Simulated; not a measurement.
# P4Eu4Li2, r2SCAN +U: a self-consistent calculation at fixed positions

Program: an electronic-structure code (development build), plane waves with its own PAW datasets. The cell is a known structure type with other elements put in, at an estimated volume. It was generated, and needn't be a real material.

## Input

Lengths are in Å, energies in eV and positions fractional. Keys for the starting density, mixing and convergence are left out.

```yaml
crystal:
  lattice:
    - [0.0, 8.97934603, 0.0]
    - [4.48967302, 0.0, 0.0]
    - [2.24483651, 2.24483651, -5.51535573]
  atoms:
    - { symbol: P, position: [0.194, 0.388, 0.224] }
    - { symbol: P, position: [0.694, 0.388, 0.224] }
    - { symbol: P, position: [0.306, 0.612, 0.776] }
    - { symbol: P, position: [0.806, 0.612, 0.776] }
    - { symbol: Eu, position: [0.375, 0.25, 0.5] }
    - { symbol: Eu, position: [0.875, 0.25, 0.5] }
    - { symbol: Eu, position: [0.125, 0.75, 0.5] }
    - { symbol: Eu, position: [0.625, 0.75, 0.5] }
    - { symbol: Li, position: [0.0, 0.0, 0.0] }
    - { symbol: Li, position: [0.5, 0.0, 0.0] }
kpoints:
  mp_grid: { grid: [2, 4, 3], shift: [0.0, 0.5, 0.0] }
magnetization:
  spin_polarized: true
scf:
  occupations: { method: fermi_dirac, width: 0.0147 }
hamiltonian:
  pseudopotentials: { kind: paw }
  xc: r2scan
  hubbard:
    projectors: all-electron-ortho-atomic
    sites: [{ species: Eu, l: f, u: 7.71, j: 0.66 }]
basis:
  ecutwfc: 500
```

## Result

- Free energy: -38568.5751 eV per cell, -3856.8575 eV per atom (its zero depends on the PAW datasets)
- Energy extrapolated to zero smearing: -38568.5733 eV per cell
- Valence electrons: 94
- k-points at the start of the run: 12
- Spin: collinear
- Total spin moment of the cell: about 29.3 μB

Electrons near each atom are the smooth valence density's integral over a sphere (radii in Å: P 1.39, Eu 1.40, Li 1.40). The spheres may overlap, only waves up to 11 Å⁻¹ are summed, and the values aren't ionic charges. The spin moments are the program's own, from other spheres that don't overlap.

| Atom | Electrons | Spin moment, μB |
|---|---|---|
| P 1 | 4.69 | -0.02 |
| P 2 | 4.69 | -0.02 |
| P 3 | 4.69 | -0.02 |
| P 4 | 4.69 | -0.02 |
| Eu 5 | 15.18 | 6.86 |
| Eu 6 | 15.18 | 6.86 |
| Eu 7 | 15.18 | 6.86 |
| Eu 8 | 15.18 | 6.86 |
| Li 9 | 2.30 | 0.14 |
| Li 10 | 2.30 | 0.14 |

Long-wave Fourier components of the smooth valence density, as its integral over the cell times exp(-iG·r), in electrons:

| h k l | d, Å | Re | Im |
|---|---|---|---|
| 0 0 1 | 5.515 | -48.8 | 0.00 |
| 0 1 0 | 4.158 | -5.20 | 0.00 |
| 0 1 1 | 4.158 | -5.20 | 0.00 |
| 2 0 1 | 4.158 | -5.20 | 0.00 |
| 2 0 0 | 4.158 | -5.19 | 0.00 |
| 2 1 1 | 3.175 | -29.5 | 0.00 |
| 2 -1 0 | 3.175 | -29.5 | 0.00 |
| 0 1 2 | 2.845 | 7.31 | 0.00 |
| 0 1 -1 | 2.845 | 7.31 | 0.00 |
| 2 0 2 | 2.845 | 7.31 | 0.00 |
| 2 0 -1 | 2.845 | 7.31 | 0.00 |
| 0 0 2 | 2.758 | 33.5 | 0.00 |
| 2 1 2 | 2.751 | 40.3 | 0.00 |
| 2 -1 1 | 2.751 | 40.3 | 0.00 |

This state isn't known to be the ground state.
